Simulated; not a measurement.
# Co2As2, PBE +U: a self-consistent calculation at fixed positions

Program: an electronic-structure code (development build), plane waves with its own PAW datasets. The cell is a known structure type with other elements put in, at an estimated volume. It was generated, and needn't be a real material.

## Input

Lengths are in Å, energies in eV and positions fractional. Keys for the starting density, mixing and convergence are left out.

```yaml
crystal:
  lattice:
    - [2.53978186, 2.53978186, 0.0]
    - [-2.53978186, 2.53978186, 0.0]
    - [0.0, 0.0, 5.07956373]
  atoms:
    - { symbol: Co, position: [0.0, 0.0, 0.0], spin: 4.0 }
    - { symbol: Co, position: [0.5, 0.5, 0.5], spin: -4.0 }
    - { symbol: As, position: [0.0, 0.0, 0.5] }
    - { symbol: As, position: [0.5, 0.5, 0.0] }
kpoints:
  mp_grid: { grid: [5, 5, 4], shift: [0.0, 0.0, 0.0] }
magnetization:
  spin_polarized: true
scf:
  occupations: { method: fermi_dirac, width: 0.093 }
hamiltonian:
  pseudopotentials: { kind: paw }
  xc: pbe
  hubbard:
    projectors: all-electron-ortho-atomic
    sites: [{ species: Co, l: d, u_eff: 5.12 }]
basis:
  ecutwfc: 420
```

## Result

- Free energy: -19958.9878 eV per cell, -4989.7469 eV per atom (its zero depends on the PAW datasets)
- Energy extrapolated to zero smearing: -19958.9540 eV per cell
- Valence electrons: 64
- k-points at the start of the run: 51 (the crystal's symmetry wasn't imposed)
- Spin: collinear
- Total spin moment of the cell: about 0.0 μB

Electrons near each atom are the smooth valence density's integral over a sphere (radii in Å: Co 1.39, As 1.40). The spheres may overlap, only waves up to 11 Å⁻¹ are summed, and the values aren't ionic charges. The spin moments are the program's own, from other spheres that don't overlap.

| Atom | Electrons | Spin moment, μB |
|---|---|---|
| Co 1 | 16.48 | 1.88 |
| Co 2 | 16.48 | -1.88 |
| As 3 | 14.11 | -0.06 |
| As 4 | 14.11 | 0.06 |

Long-wave Fourier components of the smooth valence density, as the integral over the cell of the density times exp(-iG·r), in electrons:

| h k l | d, Å | Re | Im |
|---|---|---|---|
| 0 1 1 | 2.933 | 5.10 | 0.00 |
| 0 1 -1 | 2.933 | 5.10 | 0.00 |
| 1 0 1 | 2.933 | 5.10 | 0.00 |
| 1 0 -1 | 2.933 | 5.10 | 0.00 |
| 0 0 2 | 2.540 | 40.4 | 0.00 |
| 1 1 0 | 2.540 | 40.6 | 0.00 |
| 1 -1 0 | 2.540 | 40.6 | 0.00 |
| 1 1 2 | 1.796 | 30.2 | 0.00 |
| 1 1 -2 | 1.796 | 30.2 | 0.00 |
| 1 -1 2 | 1.796 | 30.2 | 0.00 |
| 1 -1 -2 | 1.796 | 30.2 | 0.00 |
| 0 2 0 | 1.796 | 30.1 | 0.00 |
| 2 0 0 | 1.796 | 30.1 | 0.00 |
| 0 1 3 | 1.532 | 4.08 | 0.00 |

This state isn't known to be the ground state.
